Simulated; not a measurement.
# Se3Bi, r2SCAN with spin-orbit coupling: a self-consistent calculation at fixed positions

Program: an electronic-structure code (development build), plane waves with its own PAW datasets. The cell is a known structure type with other elements put in, at an estimated volume. It was generated, and needn't be a real material.

## Input

Lengths are in Å, energies in eV and positions fractional. Keys for the starting density, mixing and convergence are left out.

```yaml
crystal:
  lattice:
    - [0.0, 3.502402, 3.502402]
    - [3.502402, 0.0, 3.502402]
    - [3.502402, 3.502402, 0.0]
  atoms:
    - { symbol: Se, position: [0.25, 0.25, 0.25] }
    - { symbol: Se, position: [0.75, 0.75, 0.75] }
    - { symbol: Bi, position: [0.0, 0.0, 0.0] }
    - { symbol: Se, position: [0.5, 0.5, 0.5] }
kpoints:
  mp_grid: { grid: [5, 5, 5], shift: [0.0, 0.0, 0.0] }
magnetization:
  noncollinear: true
  spin_orbit: true
scf:
  occupations: { method: gaussian, width: 0.097 }
hamiltonian:
  pseudopotentials: { kind: paw_fr }
  xc: r2scan
basis:
  ecutwfc: 500
```

## Result

- Free energy: -28800.4218 eV per cell, -7200.1054 eV per atom (its zero depends on the PAW datasets)
- Energy extrapolated to zero smearing: -28800.4185 eV per cell
- Valence electrons: 63
- k-points at the start of the run: 10
- Spin: spinor wavefunctions, with every site's spin moment under 0.01 μB

Electrons near each atom are the smooth valence density's integral over a sphere (radii in Å: Se 1.40, Bi 1.40). The spheres may overlap, only waves up to 11 Å⁻¹ are summed, and the values aren't ionic charges.

| Atom | Electrons |
|---|---|
| Se 1 | 14.86 |
| Se 2 | 14.86 |
| Bi 3 | 12.67 |
| Se 4 | 14.72 |

Long-wave Fourier components of the smooth valence density, as its integral over the cell times exp(-iG·r), in electrons:

| h k l | d, Å | Re | Im |
|---|---|---|---|
| 0 0 1 | 4.044 | -2.53 | 0.00 |
| 0 1 0 | 4.044 | -2.53 | 0.00 |
| 1 0 0 | 4.044 | -2.53 | 0.00 |
| 1 1 1 | 4.044 | -2.53 | 0.00 |
| 0 1 1 | 3.502 | -2.83 | 0.00 |
| 1 0 1 | 3.502 | -2.83 | 0.00 |
| 1 1 0 | 3.502 | -2.83 | 0.00 |
| 0 1 -1 | 2.477 | 34.5 | 0.00 |
| 1 0 -1 | 2.477 | 34.5 | 0.00 |
| 1 1 2 | 2.477 | 34.5 | 0.00 |
| 1 2 1 | 2.477 | 34.5 | 0.00 |
| 1 -1 0 | 2.477 | 34.5 | 0.00 |
| 2 1 1 | 2.477 | 34.5 | 0.00 |
| 0 1 2 | 2.112 | -3.33 | 0.00 |

This state isn't known to be the ground state.
